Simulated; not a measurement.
# Fe2B2Tm, a composed functional: a self-consistent calculation at fixed positions

Program: an electronic-structure code (development build), plane waves with its own PAW datasets. The cell is strained, with displaced atoms. It was generated, and needn't be a real material.

## Input

Lengths are in Å, energies in eV and positions fractional. Keys for the starting density, mixing and convergence are left out.

```yaml
crystal:
  lattice:
    - [0.033645, 3.542701, 0.040746]
    - [3.560113, 0.033645, -0.052793]
    - [1.867194, 1.733903, -4.861829]
  atoms:
    - { symbol: Fe, position: [0.739918, 0.261507, 0.499321] }
    - { symbol: Fe, position: [0.22251, 0.757849, 0.501248] }
    - { symbol: B, position: [0.356177, 0.385998, 0.246765] }
    - { symbol: B, position: [0.620512, 0.634027, 0.752493] }
    - { symbol: Tm, position: [0.011547, 0.005229, 0.019461] }
kpoints:
  mp_grid: { grid: [5, 5, 4], shift: [0.5, 0.5, 0.5] }
magnetization:
  spin_polarized: false
scf:
  occupations: { method: fermi_dirac, width: 0.1475 }
  lower_state_search: "off"
hamiltonian:
  pseudopotentials: { kind: paw }
  xc: { exchange: slater, correlation: lyp }
basis:
  ecutwfc: 420
```

## Result

- Free energy: -21670.1820 eV per cell, -4334.0364 eV per atom (its zero depends on the PAW datasets)
- Energy extrapolated to zero smearing: -21669.7088 eV per cell
- Valence electrons: 61
- k-points at the start of the run: 50
- Spin: not polarised

Electrons near each atom are the smooth valence density's integral over a sphere (radii in Å: Fe 1.40, B 1.15, Tm 1.40). The spheres may overlap, only waves up to 11 Å⁻¹ are summed, and the values aren't ionic charges.

| Atom | Electrons |
|---|---|
| Fe 1 | 16.21 |
| Fe 2 | 16.22 |
| B 3 | 2.80 |
| B 4 | 2.78 |
| Tm 5 | 21.00 |

Long-wave Fourier components of the smooth valence density, as its integral over the cell times exp(-iG·r), in electrons:

| h k l | d, Å | Re | Im |
|---|---|---|---|
| 0 0 1 | 4.853 | -8.53 | -2.33 |
| 0 1 1 | 3.373 | 14.4 | -2.46 |
| 1 0 0 | 3.352 | 15.9 | -1.24 |
| 0 1 0 | 3.309 | 14.1 | -0.39 |
| 1 0 1 | 3.303 | 12.8 | -3.55 |
| 1 1 1 | 2.535 | -4.71 | -4.29 |
| 1 -1 0 | 2.486 | -4.10 | -3.89 |
| 0 1 2 | 2.430 | 14.4 | -3.80 |
| 0 0 2 | 2.427 | 31.1 | -3.38 |
| 1 0 -1 | 2.417 | 13.7 | 0.61 |
| 1 0 2 | 2.362 | 14.6 | -3.97 |
| 0 1 -1 | 2.359 | 14.8 | 1.08 |
| 1 1 2 | 2.251 | 30.7 | -3.39 |
| 1 -1 -1 | 2.247 | 30.9 | 4.38 |

This state isn't known to be the ground state.
